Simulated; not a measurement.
# Cu2Mn2S4, a composed functional: a self-consistent calculation at fixed positions

Program: an electronic-structure code (development build), plane waves with its own PAW datasets. The cell is a known structure type with other elements put in, at an estimated volume. It was generated, and needn't be a real material.

## Input

Lengths are in Å, energies in eV and positions fractional. Keys for the starting density, mixing and convergence are left out.

```yaml
crystal:
  lattice:
    - [0.0, 5.30976904, 0.0]
    - [5.30976904, 0.0, 0.0]
    - [2.65488502, 2.65488502, -5.23196479]
  atoms:
    - { symbol: Cu, position: [0.0, 0.0, 0.0] }
    - { symbol: Cu, position: [0.75, 0.25, 0.5] }
    - { symbol: Mn, position: [0.5, 0.5, 0.0] }
    - { symbol: Mn, position: [0.25, 0.75, 0.5] }
    - { symbol: S, position: [0.375, 0.3824, 0.75] }
    - { symbol: S, position: [0.6176, 0.125, 0.25] }
    - { symbol: S, position: [0.875, 0.8676, 0.75] }
    - { symbol: S, position: [0.1324, 0.625, 0.25] }
kpoints:
  mp_grid: { grid: [4, 4, 4], shift: [0.0, 0.0, 0.5] }
magnetization:
  spin_polarized: false
scf:
  occupations: { method: gaussian, width: 0.0129 }
  lower_state_search: "off"
hamiltonian:
  pseudopotentials: { kind: paw }
  xc: { exchange: { rpw86: 0.37, b88: 0.63 }, correlation: lyp }
basis:
  ecutwfc: 420
```

## Result

- Free energy: -24753.4948 eV per cell, -3094.1869 eV per atom (its zero depends on the PAW datasets)
- Energy extrapolated to zero smearing: -24753.4940 eV per cell
- Valence electrons: 92
- k-points at the start of the run: 11
- Spin: not polarised

Electrons near each atom are the smooth valence density's integral over a sphere (radii in Å: Cu 1.40, Mn 1.40, S 1.32). The spheres may overlap, only waves up to 11 Å⁻¹ are summed, and the values aren't ionic charges.

| Atom | Electrons |
|---|---|
| Cu 1 | 18.75 |
| Cu 2 | 18.75 |
| Mn 3 | 14.76 |
| Mn 4 | 14.76 |
| S 5 | 5.50 |
| S 6 | 5.50 |
| S 7 | 5.50 |
| S 8 | 5.50 |

Long-wave Fourier components of the smooth valence density, as its integral over the cell times exp(-iG·r), in electrons:

| h k l | d, Å | Re | Im |
|---|---|---|---|
| 0 1 0 | 4.735 | 3.86 | -3.86 |
| 0 1 1 | 4.735 | 3.86 | 3.86 |
| 1 0 0 | 4.735 | 3.86 | 3.86 |
| 1 0 1 | 4.735 | 3.86 | -3.86 |
| 1 -1 1 | 3.050 | 50.3 | 10.9 |
| 1 1 0 | 3.050 | 50.3 | 10.9 |
| 1 1 2 | 3.050 | 50.3 | -10.9 |
| 1 -1 -1 | 3.050 | 50.3 | -10.9 |
| 0 1 -1 | 2.915 | 4.33 | 4.33 |
| 1 0 2 | 2.915 | 4.33 | 4.33 |
| 1 0 -1 | 2.915 | 4.33 | -4.33 |
| 0 1 2 | 2.915 | 4.33 | -4.33 |
| 0 2 1 | 2.655 | 38.4 | 0.00 |
| 2 0 1 | 2.655 | 38.4 | 0.00 |

This state isn't known to be the ground state.
